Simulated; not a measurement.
# BaS, r2SCAN: a self-consistent calculation at fixed positions

Program: an electronic-structure code (development build), plane waves with its own PAW datasets. The cell is a known structure type with other elements put in, at an estimated volume, with no exact symmetry. It was generated, and needn't be a real material.

## Input

Lengths are in Å, energies in eV and positions fractional. Keys for the starting density, mixing and convergence are left out.

```yaml
crystal:
  lattice:
    - [-0.00365679, 3.35093301, 3.3601393]
    - [3.27946336, 0.07032394, 3.28615956]
    - [3.24141731, 3.23890723, 0.10836899]
  atoms:
    - { symbol: Ba, position: [0.98772, 0.011357, 0.991677] }
    - { symbol: S, position: [0.494213, 0.494701, 0.518323] }
kpoints:
  mp_grid: { grid: [5, 5, 5], shift: [0.0, 0.0, 0.0] }
magnetization:
  spin_polarized: false
scf:
  occupations: { method: fermi_dirac }
  lower_state_search: "off"
hamiltonian:
  pseudopotentials: { kind: paw }
  xc: r2scan
basis:
  ecutwfc: 500
```

## Result

- Free energy: -6875.0865 eV per cell, -3437.5433 eV per atom (its zero depends on the PAW datasets)
- Energy extrapolated to zero smearing: -6875.0865 eV per cell
- Valence electrons: 16
- k-points at the start of the run: 63
- Spin: not polarised

Electrons near each atom are the smooth valence density's integral over a sphere (radii in Å: Ba 1.40, S 1.32). The spheres may overlap, only waves up to 11 Å⁻¹ are summed, and the values aren't ionic charges.

| Atom | Electrons |
|---|---|
| Ba 1 | 7.33 |
| S 2 | 5.31 |

Long-wave Fourier components of the smooth valence density, as its integral over the cell times exp(-iG·r), in electrons:

| h k l | d, Å | Re | Im |
|---|---|---|---|
| 1 0 0 | 3.841 | 1.07 | 0.24 |
| 1 1 1 | 3.835 | 1.07 | 0.46 |
| 0 1 0 | 3.726 | 1.04 | -0.47 |
| 0 0 1 | 3.668 | 1.06 | 0.67 |
| 1 1 0 | 3.265 | 7.09 | 0.24 |
| 0 1 1 | 3.262 | 7.08 | -0.34 |
| 1 0 1 | 3.256 | 7.02 | 0.25 |
| 2 1 1 | 2.373 | 3.41 | 0.25 |
| 1 2 1 | 2.321 | 3.18 | -0.04 |
| 1 -1 0 | 2.320 | 3.16 | 0.27 |
| 1 0 -1 | 2.295 | 3.05 | 0.24 |
| 1 1 2 | 2.289 | 3.01 | -0.02 |
| 0 1 -1 | 2.244 | 2.79 | -0.02 |
| 2 2 1 | 2.003 | 0.29 | 0.04 |

This state isn't known to be the ground state.
